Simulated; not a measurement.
# Cu4Te5MgHf2, PBE: a self-consistent calculation at fixed positions

Program: an electronic-structure code (development build), plane waves with its own PAW datasets. The cell is a crystal's, with a point defect. It was generated, and needn't be a real material.

## Input

Lengths are in Å, energies in eV and positions fractional. Keys for the starting density, mixing and convergence are left out.

```yaml
crystal:
  lattice:
    - [-0.001738, 3.866802, 0.001803]
    - [9.623219, -1.937728, -0.004083]
    - [0.859641, -0.003569, -6.824495]
  atoms:
    - { symbol: Cu, position: [0.942616, 0.888599, 0.156436], spin: 1.0 }
    - { symbol: Cu, position: [0.069046, 0.102583, 0.828113], spin: 1.0 }
    - { symbol: Te, position: [0.431135, 0.837143, 0.380493], spin: 0.0 }
    - { symbol: Te, position: [0.628252, 0.149531, 0.648743], spin: 0.0 }
    - { symbol: Te, position: [0.25546, 0.520546, 0.794776], spin: 0.0 }
    - { symbol: Te, position: [0.783289, 0.518572, 0.197102], spin: 0.0 }
    - { symbol: Cu, position: [0.293117, 0.571908, 0.431311], spin: 1.0 }
    - { symbol: Cu, position: [0.725023, 0.433492, 0.566348], spin: 1.0 }
    - { symbol: Te, position: [0.952517, 0.832871, 0.815749], spin: 0.0 }
    - { symbol: Mg, position: [0.092753, 0.157304, 0.197121], spin: 0.0 }
    - { symbol: Hf, position: [0.370618, 0.720158, 0.042502], spin: 0.0 }
    - { symbol: Hf, position: [0.63039, 0.299086, 0.935084], spin: 0.0 }
kpoints:
  mp_grid: { grid: [5, 2, 3], shift: [0.0, 0.5, 0.5] }
magnetization:
  spin_polarized: true
scf:
  occupations: { method: fermi_dirac }
hamiltonian:
  pseudopotentials: { kind: paw }
  xc: pbe
basis:
  ecutwfc: 420
```

## Result

- Free energy: -94766.7530 eV per cell, -7897.2294 eV per atom (its zero depends on the PAW datasets)
- Energy extrapolated to zero smearing: -94766.6586 eV per cell
- Valence electrons: 218
- k-points at the start of the run: 15
- Spin: collinear

Electrons near each atom are the smooth valence density's integral over a sphere (radii in Å: Cu 1.40, Te 1.40, Mg 1.40, Hf 1.40). The spheres may overlap, only waves up to 11 Å⁻¹ are summed, and the values aren't ionic charges. The spin moments are the program's own, from other spheres that don't overlap.

| Atom | Electrons | Spin moment, μB |
|---|---|---|
| Cu 1 | 18.94 | 0.00 |
| Cu 2 | 19.10 | 0.00 |
| Te 3 | 14.34 | 0.00 |
| Te 4 | 14.50 | 0.00 |
| Te 5 | 14.36 | 0.00 |
| Te 6 | 14.37 | 0.00 |
| Cu 7 | 18.88 | 0.00 |
| Cu 8 | 18.71 | 0.00 |
| Te 9 | 14.45 | 0.00 |
| Mg 10 | 8.98 | 0.01 |
| Hf 11 | 24.41 | 0.00 |
| Hf 12 | 24.11 | 0.02 |

Long-wave Fourier components of the smooth valence density, as its integral over the cell times exp(-iG·r), in electrons:

| h k l | d, Å | Re | Im |
|---|---|---|---|
| 0 1 0 | 9.546 | -17.1 | 11.6 |
| 0 0 1 | 6.824 | 28.8 | 10.1 |
| 0 1 1 | 5.913 | 57.1 | 6.62 |
| 0 1 -1 | 5.249 | -18.6 | 1.13 |
| 0 2 0 | 4.773 | -3.47 | 0.56 |
| 0 2 1 | 4.164 | -29.6 | 3.40 |
| 1 -1 0 | 3.790 | -4.94 | -2.71 |
| 1 0 0 | 3.789 | -3.42 | 1.52 |
| 0 2 -1 | 3.700 | -48.5 | 5.47 |
| 0 0 2 | 3.412 | 2.67 | 5.52 |
| 1 -1 -1 | 3.350 | 8.93 | -5.59 |
| 0 1 2 | 3.349 | -25.6 | 3.39 |
| 1 0 1 | 3.347 | 6.78 | -1.16 |
| 1 -2 0 | 3.306 | 67.5 | 0.90 |

This state isn't known to be the ground state.
